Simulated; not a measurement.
# P, LDA: a self-consistent calculation at fixed positions

Program: an electronic-structure code (development build), plane waves with its own PAW datasets. The system is an isolated atom, molecule or cluster in a periodic box.

## Input

Lengths are in Å, energies in eV and positions fractional. Keys for the starting density, mixing and convergence are left out.

```yaml
crystal:
  lattice:
    - [9.412352, 0.0, 0.0]
    - [0.0, 9.697718, 0.0]
    - [0.0, 0.0, 11.758716]
  atoms:
    - { symbol: P, position: [0.783632, 0.856291, 0.043071] }
kpoints:
  mp_grid: { grid: [1, 1, 1], shift: [0.0, 0.0, 0.0] }
magnetization:
  spin_polarized: false
scf:
  occupations: { method: fermi_dirac }
  lower_state_search: "off"
hamiltonian:
  pseudopotentials: { kind: paw }
  xc: lda
basis:
  ecutwfc: 420
```

## Result

- Free energy: -720.3600 eV per cell, -720.3600 eV per atom (its zero depends on the PAW datasets)
- Energy extrapolated to zero smearing: -720.1521 eV per cell
- Valence electrons: 5
- k-points at the start of the run: 1
- Spin: not polarised

Electrons near each atom are the smooth valence density's integral over a sphere (radii in Å: P 1.39). The spheres may overlap, only waves up to 11 Å⁻¹ are summed, and the values aren't ionic charges.

| Atom | Electrons |
|---|---|
| P 1 | 3.68 |

Long-wave Fourier components of the smooth valence density, as its integral over the cell times exp(-iG·r), in electrons:

| h k l | d, Å | Re | Im |
|---|---|---|---|
| 0 0 1 | 11.759 | 4.47 | -1.24 |
| 0 1 0 | 9.698 | 2.77 | 3.51 |
| 1 0 0 | 9.412 | 0.93 | 4.34 |
| 0 1 1 | 7.482 | 3.35 | 2.45 |
| 0 1 -1 | 7.482 | 1.60 | 3.83 |
| 1 0 1 | 7.348 | 1.91 | 3.65 |
| 1 0 -1 | 7.348 | -0.24 | 4.11 |
| 1 1 0 | 6.754 | -2.54 | 3.07 |
| 1 -1 0 | 6.754 | 3.57 | 1.75 |
| 0 0 2 | 5.879 | 3.18 | -1.91 |
| 1 1 1 | 5.857 | -1.51 | 3.38 |
| 1 1 -1 | 5.857 | -3.03 | 2.11 |
| 1 -1 1 | 5.857 | 3.63 | 0.68 |
| 1 -1 -1 | 5.857 | 2.76 | 2.46 |

This state isn't known to be the ground state.
